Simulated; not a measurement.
# Na3Cs2, PBE with spin-orbit coupling: a self-consistent calculation at fixed positions

Program: an electronic-structure code (development build), plane waves with its own PAW datasets. The cell is a known structure type with other elements put in, at an estimated volume. It was generated, and needn't be a real material.

## Input

Lengths are in Å, energies in eV and positions fractional. Keys for the starting density, mixing and convergence are left out.

```yaml
crystal:
  lattice:
    - [-2.340052, 3.879691, 4.84755]
    - [4.680105, 0.0, 0.0]
    - [2.340052, 3.879691, -4.84755]
  atoms:
    - { symbol: Na, position: [0.0, 0.0, 0.0] }
    - { symbol: Na, position: [0.7032, 0.5, 0.7032] }
    - { symbol: Na, position: [0.2968, 0.5, 0.2968] }
    - { symbol: Cs, position: [0.7245, 0.2245, 0.2755] }
    - { symbol: Cs, position: [0.2755, 0.7755, 0.7245] }
kpoints:
  mp_grid: { grid: [3, 4, 3], shift: [0.0, 0.0, 0.0] }
magnetization:
  noncollinear: true
  spin_orbit: true
scf:
  occupations: { method: fermi_dirac }
hamiltonian:
  pseudopotentials: { kind: paw_fr }
  xc: pbe
basis:
  ecutwfc: 420
```

## Result

- Free energy: -15807.1708 eV per cell, -3161.4342 eV per atom (its zero depends on the PAW datasets)
- Energy extrapolated to zero smearing: -15807.1212 eV per cell
- Valence electrons: 45
- k-points at the start of the run: 14
- Spin: spinor wavefunctions, with every site's spin moment under 0.01 μB

Electrons near each atom are the smooth valence density's integral over a sphere (radii in Å: Na 1.40, Cs 1.40). The spheres may overlap, only waves up to 11 Å⁻¹ are summed, and the values aren't ionic charges.

| Atom | Electrons |
|---|---|
| Na 1 | 8.36 |
| Na 2 | 8.37 |
| Na 3 | 8.37 |
| Cs 4 | 6.71 |
| Cs 5 | 6.71 |

Long-wave Fourier components of the smooth valence density, as its integral over the cell times exp(-iG·r), in electrons:

| h k l | d, Å | Re | Im |
|---|---|---|---|
| 0 0 1 | 6.058 | 1.32 | 0.00 |
| 1 0 0 | 6.058 | 1.32 | 0.00 |
| 1 0 -1 | 4.848 | 12.8 | 0.00 |
| 0 1 0 | 4.215 | -5.87 | 0.00 |
| 1 -1 -1 | 4.215 | -5.88 | 0.00 |
| 0 1 1 | 4.008 | 2.37 | 0.00 |
| 1 -1 0 | 4.008 | 2.37 | 0.00 |
| 1 0 1 | 3.880 | 4.07 | 0.00 |
| 1 -1 -2 | 3.089 | 16.6 | 0.00 |
| 2 -1 -1 | 3.089 | 16.6 | 0.00 |
| 0 1 -1 | 3.089 | 16.6 | 0.00 |
| 1 1 0 | 3.089 | 16.6 | 0.00 |
| 0 0 2 | 3.029 | -10.2 | 0.00 |
| 2 0 0 | 3.029 | -10.2 | 0.00 |

This state isn't known to be the ground state.
